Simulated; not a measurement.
# Mg2As4S8, r2SCAN: a self-consistent calculation at fixed positions

Program: an electronic-structure code (development build), plane waves with its own PAW datasets. The cell is a slab in vacuum. It was generated, and needn't be a real material.

## Input

Lengths are in Å, energies in eV and positions fractional. Keys for the starting density, mixing and convergence are left out.

```yaml
crystal:
  lattice:
    - [7.338867, 0.0, 0.0]
    - [3.687217, -6.460708, 0.0]
    - [0.0, 0.0, 21.88891836]
  atoms:
    - { symbol: Mg, position: [0.148905, 0.166881, 0.49139868] }
    - { symbol: Mg, position: [0.49928, 0.522228, 0.57361227] }
    - { symbol: As, position: [0.663524, 0.697685, 0.39135237] }
    - { symbol: As, position: [0.645702, 0.159379, 0.39684772] }
    - { symbol: As, position: [0.853774, 0.804576, 0.53963863] }
    - { symbol: As, position: [0.16711, 0.67216, 0.38832435] }
    - { symbol: S, position: [0.690001, 0.676784, 0.59892105] }
    - { symbol: S, position: [0.950183, 0.512848, 0.45029484] }
    - { symbol: S, position: [0.512884, 0.474633, 0.45382261] }
    - { symbol: S, position: [0.510058, 0.987248, 0.45475663] }
    - { symbol: S, position: [0.626301, 0.187098, 0.61096761] }
    - { symbol: S, position: [0.973208, 0.981359, 0.46806797] }
    - { symbol: S, position: [0.152925, 0.694196, 0.6037136] }
    - { symbol: S, position: [0.173193, 0.167617, 0.61167565] }
kpoints:
  mp_grid: { grid: [3, 3, 1], shift: [0.5, 0.5, 0.0] }
magnetization:
  spin_polarized: false
scf:
  occupations: { method: fermi_dirac }
  lower_state_search: "off"
hamiltonian:
  pseudopotentials: { kind: paw }
  xc: r2scan
efield:
  axis: 3
  dipole_correction: true
  amplitude: -0.064
basis:
  ecutwfc: 500
```

## Result

- Free energy: -30554.5606 eV per cell, -2182.4686 eV per atom (its zero depends on the PAW datasets)
- Energy extrapolated to zero smearing: -30554.3850 eV per cell
- Valence electrons: 128
- k-points at the start of the run: 5
- Spin: not polarised

Electrons near each atom are the smooth valence density's integral over a sphere (radii in Å: Mg 1.40, As 1.40, S 1.32). The spheres may overlap, only waves up to 11 Å⁻¹ are summed, and the values aren't ionic charges.

| Atom | Electrons |
|---|---|
| Mg 1 | 9.03 |
| Mg 2 | 9.28 |
| As 3 | 13.92 |
| As 4 | 13.79 |
| As 5 | 13.90 |
| As 6 | 13.55 |
| S 7 | 5.28 |
| S 8 | 5.32 |
| S 9 | 5.22 |
| S 10 | 5.37 |
| S 11 | 5.00 |
| S 12 | 5.26 |
| S 13 | 5.18 |
| S 14 | 4.84 |

Long-wave Fourier components of the smooth valence density, as its integral over the cell times exp(-iG·r), in electrons:

| h k l | d, Å | Re | Im |
|---|---|---|---|
| 0 0 1 | 21.889 | -109 | -11.9 |
| 0 0 2 | 10.944 | 61.5 | 18.2 |
| 0 0 3 | 7.296 | -7.68 | -16.1 |
| 0 1 0 | 6.461 | -2.75 | 20.3 |
| 1 1 0 | 6.389 | -0.40 | 17.0 |
| 1 0 0 | 6.374 | -4.29 | 16.7 |
| 0 1 1 | 6.196 | 6.38 | -16.1 |
| 0 1 -1 | 6.196 | -4.09 | -17.0 |
| 1 1 1 | 6.133 | 6.54 | -13.2 |
| 1 1 -1 | 6.133 | -3.90 | -13.7 |
| 1 0 1 | 6.120 | 6.22 | -11.3 |
| 1 0 -1 | 6.120 | -2.38 | -17.3 |
| 0 1 2 | 5.564 | -2.54 | 7.37 |
| 0 1 -2 | 5.564 | 8.62 | 6.68 |

This state isn't known to be the ground state.
